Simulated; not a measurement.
# Pb, a composed functional: a self-consistent calculation at fixed positions

Program: an electronic-structure code (development build), plane waves with its own PAW datasets. The system is an isolated atom, molecule or cluster in a periodic box.

## Input

Lengths are in Å, energies in eV and positions fractional. Keys for the starting density, mixing and convergence are left out.

```yaml
crystal:
  lattice:
    - [8.005008, 0.0, 0.0]
    - [0.0, 8.195876, 0.0]
    - [0.0, 0.0, 8.382998]
  atoms:
    - { symbol: Pb, position: [0.5, 0.5, 0.5], spin: 2.0 }
kpoints:
  mp_grid: { grid: [1, 1, 1], shift: [0.0, 0.0, 0.0] }
magnetization:
  spin_polarized: true
scf:
  occupations: { method: fermi_dirac, width: 0.0108 }
hamiltonian:
  pseudopotentials: { kind: paw }
  xc: { exchange: r2scan, correlation: pbesol }
basis:
  ecutwfc: 500
```

## Result

- Free energy: -11932.5155 eV per cell, -11932.5155 eV per atom (its zero depends on the PAW datasets)
- Energy extrapolated to zero smearing: -11932.5155 eV per cell
- Valence electrons: 14
- k-points at the start of the run: 1 (the crystal's symmetry wasn't imposed)
- Spin: collinear
- Total spin moment of the cell: about 2.0 μB

Electrons near each atom are the smooth valence density's integral over a sphere (radii in Å: Pb 1.40). The spheres may overlap, only waves up to 11 Å⁻¹ are summed, and the values aren't ionic charges. The spin moments are the program's own, from other spheres that don't overlap.

| Atom | Electrons | Spin moment, μB |
|---|---|---|
| Pb 1 | 11.86 | 1.98 |

Long-wave Fourier components of the smooth valence density, as its integral over the cell times exp(-iG·r), in electrons:

| h k l | d, Å | Re | Im |
|---|---|---|---|
| 0 0 1 | 8.383 | -12.6 | 0.00 |
| 0 1 0 | 8.196 | -12.6 | 0.00 |
| 1 0 0 | 8.005 | -12.6 | 0.00 |
| 0 1 1 | 5.860 | 11.6 | 0.00 |
| 0 1 -1 | 5.860 | 11.4 | 0.00 |
| 1 0 1 | 5.789 | 11.6 | 0.00 |
| 1 0 -1 | 5.789 | 11.3 | 0.00 |
| 1 1 0 | 5.727 | 11.7 | 0.00 |
| 1 -1 0 | 5.727 | 11.2 | 0.00 |
| 1 1 1 | 4.729 | -10.9 | 0.00 |
| 1 1 -1 | 4.729 | -10.4 | 0.00 |
| 1 -1 1 | 4.729 | -10.4 | 0.00 |
| 1 -1 -1 | 4.729 | -10.3 | 0.00 |
| 0 0 2 | 4.191 | 9.70 | 0.00 |

This state isn't known to be the ground state.
